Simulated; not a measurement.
# CrCl2, a composed functional: a self-consistent calculation at fixed positions

Program: an electronic-structure code (development build), plane waves with its own PAW datasets. The system is an isolated atom, molecule or cluster in a periodic box.

## Input

Lengths are in Å, energies in eV and positions fractional. Keys for the starting density, mixing and convergence are left out.

```yaml
crystal:
  lattice:
    - [12.410983, 0.0, 0.0]
    - [0.0, 12.410983, 0.0]
    - [0.0, 0.0, 12.410983]
  atoms:
    - { symbol: Cr, position: [0.5, 0.5, 0.5], spin: 3 }
    - { symbol: Cl, position: [0.664871112, 0.5, 0.614376123] }
    - { symbol: Cl, position: [0.335128888, 0.5, 0.614376123] }
kpoints:
  mp_grid: { grid: [1, 1, 1], shift: [0.0, 0.0, 0.0] }
magnetization:
  spin_polarized: true
scf:
  occupations: { method: gaussian, width: 0.0287 }
hamiltonian:
  pseudopotentials: { kind: paw }
  xc: { exchange: r2scan, correlation: pbe }
total_charge: 1
basis:
  ecutwfc: 500
```

## Result

- Free energy: -5542.2395 eV per cell, -1847.4132 eV per atom (its zero depends on the PAW datasets)
- Energy extrapolated to zero smearing: -5542.2395 eV per cell
- Valence electrons: 27
- k-points at the start of the run: 1
- Spin: collinear
- Total spin moment of the cell: about 3.0 μB

Electrons near each atom are the smooth valence density's integral over a sphere (radii in Å: Cr 1.40, Cl 1.28). The spheres may overlap, only waves up to 11 Å⁻¹ are summed, and the values aren't ionic charges. The spin moments are the program's own, from other spheres that don't overlap.

| Atom | Electrons | Spin moment, μB |
|---|---|---|
| Cr 1 | 12.44 | 3.57 |
| Cl 2 | 5.98 | -0.42 |
| Cl 3 | 5.98 | -0.42 |

Long-wave Fourier components of the smooth valence density, as its integral over the cell times exp(-iG·r), in electrons:

| h k l | d, Å | Re | Im |
|---|---|---|---|
| 0 0 1 | 12.411 | -22.9 | 8.95 |
| 0 1 0 | 12.411 | -26.1 | 0.00 |
| 1 0 0 | 12.411 | -19.6 | 0.00 |
| 0 1 1 | 8.776 | 22.2 | -8.58 |
| 0 1 -1 | 8.776 | 22.2 | 8.58 |
| 1 0 1 | 8.776 | 17.4 | -4.52 |
| 1 0 -1 | 8.776 | 17.4 | 4.52 |
| 1 1 0 | 8.776 | 19.1 | 0.00 |
| 1 -1 0 | 8.776 | 19.1 | 0.00 |
| 1 1 1 | 7.165 | -17.0 | 4.34 |
| 1 1 -1 | 7.165 | -17.0 | -4.34 |
| 1 -1 1 | 7.165 | -17.0 | 4.34 |
| 1 -1 -1 | 7.165 | -17.0 | -4.34 |
| 0 0 2 | 6.205 | 13.7 | -11.9 |

This state isn't known to be the ground state.
